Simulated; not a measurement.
# Au4In6Rb, r2SCAN: a self-consistent calculation at fixed positions

Program: an electronic-structure code (development build), plane waves with its own PAW datasets. The cell is strained, with displaced atoms. It was generated, and needn't be a real material.

## Input

Lengths are in Å, energies in eV and positions fractional. Keys for the starting density, mixing and convergence are left out.

```yaml
crystal:
  lattice:
    - [8.381353, 0.109376, -0.024184]
    - [-4.095954, 7.111419, 0.068822]
    - [-0.013428, 0.036372, 4.666546]
  atoms:
    - { symbol: Au, position: [0.321602, 0.654617, 0.00669] }
    - { symbol: Au, position: [0.788574, 0.202721, 0.507176] }
    - { symbol: Au, position: [0.407537, 0.218938, 0.476467] }
    - { symbol: Au, position: [0.792657, 0.603521, 0.524521] }
    - { symbol: In, position: [0.193153, 0.80282, 0.507453] }
    - { symbol: In, position: [0.607688, 0.80182, 0.491877] }
    - { symbol: In, position: [0.214198, 0.395393, 0.528566] }
    - { symbol: In, position: [0.532246, 0.467992, 0.02923] }
    - { symbol: In, position: [0.938171, 0.47143, 0.012042] }
    - { symbol: In, position: [0.517065, 0.062838, 0.008251] }
    - { symbol: Rb, position: [0.992587, 0.005558, 0.987556] }
kpoints:
  mp_grid: { grid: [3, 3, 4], shift: [0.0, 0.5, 0.5] }
magnetization:
  spin_polarized: false
scf:
  occupations: { method: fermi_dirac }
  lower_state_search: "off"
hamiltonian:
  pseudopotentials: { kind: paw }
  xc: r2scan
basis:
  ecutwfc: 500
```

## Result

- Free energy: -89606.0712 eV per cell, -8146.0065 eV per atom (its zero depends on the PAW datasets)
- Energy extrapolated to zero smearing: -89606.0097 eV per cell
- Valence electrons: 163
- k-points at the start of the run: 18
- Spin: not polarised

Electrons near each atom are the smooth valence density's integral over a sphere (radii in Å: Au 1.40, In 1.40, Rb 1.40). The spheres may overlap, only waves up to 11 Å⁻¹ are summed, and the values aren't ionic charges.

| Atom | Electrons |
|---|---|
| Au 1 | 17.88 |
| Au 2 | 17.78 |
| Au 3 | 17.87 |
| Au 4 | 17.82 |
| In 5 | 11.35 |
| In 6 | 11.39 |
| In 7 | 11.42 |
| In 8 | 11.41 |
| In 9 | 11.35 |
| In 10 | 11.34 |
| Rb 11 | 7.48 |

Long-wave Fourier components of the smooth valence density, as its integral over the cell times exp(-iG·r), in electrons:

| h k l | d, Å | Re | Im |
|---|---|---|---|
| 1 0 0 | 7.317 | -20.3 | 1.89 |
| 0 1 0 | 7.164 | -21.3 | -3.06 |
| 1 -1 0 | 7.151 | -14.8 | -3.83 |
| 0 0 1 | 4.666 | -24.4 | -0.73 |
| 1 1 0 | 4.197 | 0.25 | 5.25 |
| 2 -1 0 | 4.189 | -0.91 | 1.05 |
| 1 -2 0 | 4.103 | -1.55 | 0.01 |
| 1 0 1 | 3.939 | -5.23 | -8.70 |
| 0 1 1 | 3.938 | -8.38 | 11.0 |
| 1 -1 -1 | 3.931 | -7.86 | 12.5 |
| 1 0 -1 | 3.929 | -2.22 | -19.7 |
| 1 -1 1 | 3.885 | -10.8 | 12.4 |
| 0 1 -1 | 3.882 | -4.61 | 12.1 |
| 2 0 0 | 3.659 | -11.5 | 19.7 |

This state isn't known to be the ground state.
